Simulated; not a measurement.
# CuSc, PBE: a self-consistent calculation at fixed positions

Program: an electronic-structure code (development build), plane waves with its own PAW datasets. The cell is a known structure type with other elements put in, at an estimated volume. It was generated, and needn't be a real material.

## Input

Lengths are in Å, energies in eV and positions fractional. Keys for the starting density, mixing and convergence are left out.

```yaml
crystal:
  lattice:
    - [3.2223147, 0.0, 0.0]
    - [0.0, 3.2223147, 0.0]
    - [0.0, 0.0, 3.2223147]
  atoms:
    - { symbol: Cu, position: [0.0, 0.0, 0.0] }
    - { symbol: Sc, position: [0.5, 0.5, 0.5] }
kpoints:
  mp_grid: { grid: [6, 6, 6], shift: [0.5, 0.5, 0.5] }
magnetization:
  spin_polarized: false
scf:
  occupations: { method: fermi_dirac, width: 0.0173 }
  lower_state_search: "off"
hamiltonian:
  pseudopotentials: { kind: paw }
  xc: pbe
basis:
  ecutwfc: 420
```

## Result

- Free energy: -8761.5240 eV per cell, -4380.7620 eV per atom (its zero depends on the PAW datasets)
- Energy extrapolated to zero smearing: -8761.5215 eV per cell
- Valence electrons: 30
- k-points at the start of the run: 10
- Spin: not polarised

Electrons near each atom are the smooth valence density's integral over a sphere (radii in Å: Cu 1.40, Sc 1.40). The spheres may overlap, only waves up to 11 Å⁻¹ are summed, and the values aren't ionic charges.

| Atom | Electrons |
|---|---|
| Cu 1 | 18.58 |
| Sc 2 | 9.58 |

Long-wave Fourier components of the smooth valence density, as its integral over the cell times exp(-iG·r), in electrons:

| h k l | d, Å | Re | Im |
|---|---|---|---|
| 0 0 1 | 3.222 | 8.37 | 0.00 |
| 0 1 0 | 3.222 | 8.37 | 0.00 |
| 1 0 0 | 3.222 | 8.37 | 0.00 |
| 0 1 1 | 2.279 | 17.2 | 0.00 |
| 0 1 -1 | 2.279 | 17.2 | 0.00 |
| 1 0 1 | 2.279 | 17.2 | 0.00 |
| 1 0 -1 | 2.279 | 17.2 | 0.00 |
| 1 1 0 | 2.279 | 17.2 | 0.00 |
| 1 -1 0 | 2.279 | 17.2 | 0.00 |
| 1 1 1 | 1.860 | 6.88 | 0.00 |
| 1 1 -1 | 1.860 | 6.88 | 0.00 |
| 1 -1 1 | 1.860 | 6.88 | 0.00 |
| 1 -1 -1 | 1.860 | 6.88 | 0.00 |
| 0 0 2 | 1.611 | 12.1 | 0.00 |

This state isn't known to be the ground state.
